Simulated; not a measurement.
# B3C2Y2, PBE: a self-consistent calculation at fixed positions

Program: an electronic-structure code (development build), plane waves with its own PAW datasets. The cell is strained, with displaced atoms. It was generated, and needn't be a real material.

## Input

Lengths are in Å, energies in eV and positions fractional. Keys for the starting density, mixing and convergence are left out.

```yaml
crystal:
  lattice:
    - [3.457901, -0.106566, 0.0099]
    - [1.944351, -6.708764, -0.053769]
    - [-0.010557, -0.030978, -3.501571]
  atoms:
    - { symbol: B, position: [0.984029, 0.002982, 0.989079] }
    - { symbol: C, position: [0.105705, 0.79259, 0.011325] }
    - { symbol: C, position: [0.901319, 0.207217, 0.001079] }
    - { symbol: B, position: [0.215191, 0.565805, 0.998165] }
    - { symbol: B, position: [0.786927, 0.425616, 0.986198] }
    - { symbol: "Y", position: [0.360492, 0.26971, 0.493603] }
    - { symbol: "Y", position: [0.620368, 0.723457, 0.4889] }
kpoints:
  mp_grid: { grid: [6, 3, 5], shift: [0.5, 0.0, 0.5] }
magnetization:
  spin_polarized: false
scf:
  occupations: { method: fermi_dirac }
  lower_state_search: "off"
hamiltonian:
  pseudopotentials: { kind: paw }
  xc: pbe
basis:
  ecutwfc: 420
```

## Result

- Free energy: -8670.0810 eV per cell, -1238.5830 eV per atom (its zero depends on the PAW datasets)
- Energy extrapolated to zero smearing: -8670.0425 eV per cell
- Valence electrons: 39
- k-points at the start of the run: 45
- Spin: not polarised

Electrons near each atom are the smooth valence density's integral over a sphere (radii in Å: B 1.15, C 1.06, Y 1.40). The spheres may overlap, only waves up to 11 Å⁻¹ are summed, and the values aren't ionic charges.

| Atom | Electrons |
|---|---|
| B 1 | 3.98 |
| C 2 | 4.38 |
| C 3 | 4.49 |
| B 4 | 3.33 |
| B 5 | 3.45 |
| Y 6 | 9.16 |
| Y 7 | 9.15 |

Long-wave Fourier components of the smooth valence density, as its integral over the cell times exp(-iG·r), in electrons:

| h k l | d, Å | Re | Im |
|---|---|---|---|
| 0 1 0 | 6.645 | -2.93 | -0.23 |
| 0 0 1 | 3.501 | -1.71 | -0.63 |
| 1 1 0 | 3.394 | -0.74 | -0.57 |
| 0 2 0 | 3.322 | -12.3 | -0.44 |
| 1 0 0 | 3.291 | -1.40 | -0.42 |
| 0 1 1 | 3.121 | 2.25 | -0.06 |
| 0 1 -1 | 3.075 | 1.48 | -0.08 |
| 1 2 0 | 2.811 | 6.46 | 0.91 |
| 1 -1 0 | 2.643 | 5.65 | 0.52 |
| 1 1 -1 | 2.439 | 9.26 | 0.16 |
| 1 1 1 | 2.434 | 9.28 | 0.60 |
| 0 2 1 | 2.432 | 6.52 | 1.02 |
| 1 0 -1 | 2.411 | 9.75 | 0.10 |
| 0 2 -1 | 2.389 | 6.38 | -0.31 |

This state isn't known to be the ground state.
